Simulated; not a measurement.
# N4Zn4O2, r2SCAN: a self-consistent calculation at fixed positions

Program: an electronic-structure code (development build), plane waves with its own PAW datasets. The cell is a known structure type with other elements put in, at an estimated volume, with no exact symmetry. It was generated, and needn't be a real material.

## Input

Lengths are in Å, energies in eV and positions fractional. Keys for the starting density, mixing and convergence are left out.

```yaml
crystal:
  lattice:
    - [-2.77381433, 2.77497235, 3.43005487]
    - [2.80533278, -2.85246685, 3.51818015]
    - [2.8034723, 2.88212481, -3.49270073]
  atoms:
    - { symbol: "N", position: [0.339926, 0.835448, 0.163487] }
    - { symbol: "N", position: [0.894598, 0.708192, 0.551493] }
    - { symbol: "N", position: [0.680227, 0.144631, 0.843491] }
    - { symbol: "N", position: [0.156364, 0.350086, 0.507639] }
    - { symbol: Zn, position: [0.900104, 0.398044, 0.273944] }
    - { symbol: Zn, position: [0.407939, 0.136694, 0.504883] }
    - { symbol: Zn, position: [0.14941, 0.656841, 0.783755] }
    - { symbol: Zn, position: [0.614995, 0.868149, 0.492875] }
    - { symbol: O, position: [0.244962, 0.250994, 0.993351] }
    - { symbol: O, position: [0.757711, 0.763572, 0.000461] }
kpoints:
  mp_grid: { grid: [4, 4, 5], shift: [0.5, 0.5, 0.5] }
magnetization:
  spin_polarized: false
scf:
  occupations: { method: fermi_dirac }
  lower_state_search: "off"
hamiltonian:
  pseudopotentials: { kind: paw }
  xc: r2scan
basis:
  ecutwfc: 500
```

## Result

- Free energy: -15948.8689 eV per cell, -1594.8869 eV per atom (its zero depends on the PAW datasets)
- Energy extrapolated to zero smearing: -15948.6980 eV per cell
- Valence electrons: 80
- k-points at the start of the run: 40
- Spin: not polarised

Electrons near each atom are the smooth valence density's integral over a sphere (radii in Å: N 1.02, Zn 1.40, O 0.95). The spheres may overlap, only waves up to 11 Å⁻¹ are summed, and the values aren't ionic charges.

| Atom | Electrons |
|---|---|
| N 1 | 5.55 |
| N 2 | 5.38 |
| N 3 | 5.19 |
| N 4 | 5.33 |
| Zn 5 | 14.10 |
| Zn 6 | 13.49 |
| Zn 7 | 14.82 |
| Zn 8 | 14.00 |
| O 9 | 5.26 |
| O 10 | 5.26 |

Long-wave Fourier components of the smooth valence density, as its integral over the cell times exp(-iG·r), in electrons:

| h k l | d, Å | Re | Im |
|---|---|---|---|
| 0 1 -1 | 4.435 | 1.72 | 0.19 |
| 0 1 0 | 4.384 | 1.40 | 3.06 |
| 1 0 -1 | 4.344 | 1.12 | -1.84 |
| 1 0 0 | 4.339 | 0.20 | -1.71 |
| 0 0 1 | 4.004 | -11.7 | 1.32 |
| 1 -1 0 | 3.961 | -15.1 | 1.23 |
| 1 1 -1 | 3.473 | 40.7 | -4.59 |
| 1 -1 1 | 2.828 | 4.76 | 1.27 |
| 1 -1 -1 | 2.804 | 2.03 | -0.49 |
| 0 2 -1 | 2.641 | -24.8 | 1.95 |
| 1 1 -2 | 2.636 | -25.1 | 2.37 |
| 1 1 0 | 2.612 | -25.4 | 3.52 |
| 2 0 -1 | 2.583 | -31.2 | 3.23 |
| 0 1 -2 | 2.394 | 11.8 | 0.49 |

This state isn't known to be the ground state.
